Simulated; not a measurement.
# NaScO2, a composed functional: a self-consistent calculation at fixed positions

Program: an electronic-structure code (development build), plane waves with its own PAW datasets. The cell is strained, with displaced atoms. It was generated, and needn't be a real material.

## Input

Lengths are in Å, energies in eV and positions fractional. Keys for the starting density, mixing and convergence are left out.

```yaml
crystal:
  lattice:
    - [3.180396, -0.004959, -0.016428]
    - [-1.594493, 2.728217, 0.019291]
    - [-0.025278, -1.795245, 5.328618]
  atoms:
    - { symbol: Na, position: [0.501765, 0.00066, 0.507458] }
    - { symbol: Sc, position: [0.003556, 0.999094, 0.99522] }
    - { symbol: O, position: [0.265822, 0.51753, 0.786264] }
    - { symbol: O, position: [0.74117, 0.496202, 0.223064] }
kpoints:
  mp_grid: { grid: [7, 7, 4], shift: [0.5, 0.0, 0.5] }
magnetization:
  spin_polarized: false
scf:
  occupations: { method: gaussian, width: 0.0458 }
  lower_state_search: "off"
hamiltonian:
  pseudopotentials: { kind: paw }
  xc:
    exchange: { pbe: { weight: 1.0, kappa: 0.648, mu: 0.1265 } }
    correlation: pbesol
basis:
  ecutwfc: 420
```

## Result

- Free energy: -4715.4460 eV per cell, -1178.8615 eV per atom (its zero depends on the PAW datasets)
- Energy extrapolated to zero smearing: -4715.4460 eV per cell
- Valence electrons: 32
- k-points at the start of the run: 98
- Spin: not polarised

Electrons near each atom are the smooth valence density's integral over a sphere (radii in Å: Na 1.40, Sc 1.40, O 0.95). The spheres may overlap, only waves up to 11 Å⁻¹ are summed, and the values aren't ionic charges.

| Atom | Electrons |
|---|---|
| Na 1 | 8.56 |
| Sc 2 | 9.97 |
| O 3 | 5.70 |
| O 4 | 5.66 |

Long-wave Fourier components of the smooth valence density, as the integral over the cell of the density times exp(-iG·r), in electrons:

| h k l | d, Å | Re | Im |
|---|---|---|---|
| 0 0 1 | 5.336 | 3.09 | 0.54 |
| 1 -1 0 | 2.717 | -0.55 | -0.11 |
| 1 0 0 | 2.702 | -1.32 | -0.05 |
| 0 1 -1 | 2.683 | -1.78 | -0.39 |
| 0 0 2 | 2.668 | 4.34 | 0.21 |
| 1 0 -1 | 2.599 | 3.69 | -0.12 |
| 1 -1 1 | 2.591 | 3.81 | -0.26 |
| 0 1 0 | 2.587 | 3.66 | 0.35 |
| 1 -1 -1 | 2.281 | 17.7 | 0.31 |
| 1 0 1 | 2.257 | 17.3 | -0.65 |
| 0 1 -2 | 2.244 | 17.1 | 0.36 |
| 1 0 -2 | 2.088 | -3.19 | -0.88 |
| 0 1 1 | 2.084 | -2.85 | 0.55 |
| 1 -1 2 | 2.073 | -3.69 | 0.77 |

This state isn't known to be the ground state.
